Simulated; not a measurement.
# HIn, RPBE: a self-consistent calculation at fixed positions

Program: an electronic-structure code (development build), plane waves with its own PAW datasets. The cell is a known structure type with other elements put in, at an estimated volume. It was generated, and needn't be a real material.

## Input

Lengths are in Å, energies in eV and positions fractional. Keys for the starting density, mixing and convergence are left out.

```yaml
crystal:
  lattice:
    - [0.0, 2.598307, 2.598307]
    - [2.598307, 0.0, 2.598307]
    - [2.598307, 2.598307, 0.0]
  atoms:
    - { symbol: H, position: [0.0, 0.0, 0.0] }
    - { symbol: In, position: [0.25, 0.25, 0.25] }
kpoints:
  mp_grid: { grid: [6, 6, 6], shift: [0.0, 0.0, 0.0] }
magnetization:
  spin_polarized: false
scf:
  occupations: { method: fermi_dirac }
  lower_state_search: "off"
hamiltonian:
  pseudopotentials: { kind: paw }
  xc: rpbe
basis:
  ecutwfc: 420
```

## Result

- Free energy: -5621.2632 eV per cell, -2810.6316 eV per atom (its zero depends on the PAW datasets)
- Energy extrapolated to zero smearing: -5621.2485 eV per cell
- Valence electrons: 14
- k-points at the start of the run: 16
- Spin: not polarised

Electrons near each atom are the smooth valence density's integral over a sphere (radii in Å: H 0.66, In 1.40). The spheres may overlap, only waves up to 11 Å⁻¹ are summed, and the values aren't ionic charges.

| Atom | Electrons |
|---|---|
| H 1 | 0.60 |
| In 2 | 11.34 |

Long-wave Fourier components of the smooth valence density, as its integral over the cell times exp(-iG·r), in electrons:

| h k l | d, Å | Re | Im |
|---|---|---|---|
| 0 0 1 | 3.000 | 0.70 | -7.55 |
| 0 1 0 | 3.000 | 0.70 | -7.55 |
| 1 0 0 | 3.000 | 0.70 | -7.55 |
| 1 1 1 | 3.000 | 0.70 | 7.55 |
| 0 1 1 | 2.598 | -5.95 | 0.00 |
| 1 0 1 | 2.598 | -5.95 | 0.00 |
| 1 1 0 | 2.598 | -5.95 | 0.00 |
| 0 1 -1 | 1.837 | 4.55 | 0.00 |
| 1 0 -1 | 1.837 | 4.55 | 0.00 |
| 1 1 2 | 1.837 | 4.55 | 0.00 |
| 1 2 1 | 1.837 | 4.55 | 0.00 |
| 1 -1 0 | 1.837 | 4.55 | 0.00 |
| 2 1 1 | 1.837 | 4.55 | 0.00 |
| 0 1 2 | 1.567 | 0.24 | 3.11 |

This state isn't known to be the ground state.
